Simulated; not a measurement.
# Cd2Rb2Y2Se6, a composed functional: a self-consistent calculation at fixed positions

Program: an electronic-structure code (development build), plane waves with its own PAW datasets. The cell is a known structure type with other elements put in, then strained and with its atoms displaced. It was generated, and needn't be a real material.

## Input

Lengths are in Å, energies in eV and positions fractional. Keys for the starting density, mixing and convergence are left out.

```yaml
crystal:
  lattice:
    - [4.130163, 0.050516, 0.089786]
    - [1.97034, -7.640695, 0.011362]
    - [-0.233832, -0.046561, -10.803714]
  atoms:
    - { symbol: Cd, position: [0.456052, 0.085853, 0.74597] }
    - { symbol: Cd, position: [0.555062, 0.900131, 0.247713] }
    - { symbol: Rb, position: [0.760097, 0.523056, 0.750372] }
    - { symbol: Rb, position: [0.240931, 0.486995, 0.243432] }
    - { symbol: "Y", position: [0.986683, 0.999084, 0.007947] }
    - { symbol: "Y", position: [0.977486, 0.010775, 0.497026] }
    - { symbol: Se, position: [0.385799, 0.230222, 0.957551] }
    - { symbol: Se, position: [0.63422, 0.769697, 0.46545] }
    - { symbol: Se, position: [0.604969, 0.760934, 0.041846] }
    - { symbol: Se, position: [0.353947, 0.243174, 0.546092] }
    - { symbol: Se, position: [0.068532, 0.890281, 0.750854] }
    - { symbol: Se, position: [0.939118, 0.100195, 0.258843] }
kpoints:
  mp_grid: { grid: [5, 3, 2], shift: [0.5, 0.0, 0.5] }
magnetization:
  spin_polarized: false
scf:
  occupations: { method: methfessel_paxton, width: 0.2308 }
  lower_state_search: "off"
hamiltonian:
  pseudopotentials: { kind: paw }
  xc: { exchange: rpw86, correlation: vwn5 }
basis:
  ecutwfc: 420
```

## Result

- Free energy: -64531.4210 eV per cell, -5377.6184 eV per atom (its zero depends on the PAW datasets)
- Energy extrapolated to zero smearing: -64531.4210 eV per cell
- Valence electrons: 176
- k-points at the start of the run: 15
- Spin: not polarised

Electrons near each atom are the smooth valence density's integral over a sphere (radii in Å: Cd 1.40, Rb 1.40, Y 1.40, Se 1.40). The spheres may overlap, only waves up to 11 Å⁻¹ are summed, and the values aren't ionic charges.

| Atom | Electrons |
|---|---|
| Cd 1 | 19.03 |
| Cd 2 | 19.03 |
| Rb 3 | 7.44 |
| Rb 4 | 7.45 |
| Y 5 | 8.91 |
| Y 6 | 8.99 |
| Se 7 | 15.21 |
| Se 8 | 15.21 |
| Se 9 | 15.23 |
| Se 10 | 15.24 |
| Se 11 | 15.27 |
| Se 12 | 15.32 |

Long-wave Fourier components of the smooth valence density, as its integral over the cell times exp(-iG·r), in electrons:

| h k l | d, Å | Re | Im |
|---|---|---|---|
| 0 0 1 | 10.796 | -0.73 | 0.51 |
| 0 1 0 | 7.664 | 63.7 | 1.96 |
| 0 1 1 | 6.273 | 14.5 | 1.22 |
| 0 1 -1 | 6.226 | -15.9 | 1.62 |
| 0 0 2 | 5.398 | -10.4 | -2.40 |
| 0 1 2 | 4.430 | -16.3 | -0.78 |
| 0 1 -2 | 4.397 | -18.6 | -2.77 |
| 1 0 0 | 4.009 | -28.2 | 0.84 |
| 1 1 0 | 3.960 | -32.7 | 0.13 |
| 0 2 0 | 3.832 | -7.40 | 0.58 |
| 1 0 -1 | 3.813 | -21.4 | 0.40 |
| 1 1 -1 | 3.766 | 14.6 | 1.32 |
| 1 0 1 | 3.705 | 14.1 | -2.04 |
| 1 1 1 | 3.672 | -9.87 | -2.44 |

This state isn't known to be the ground state.
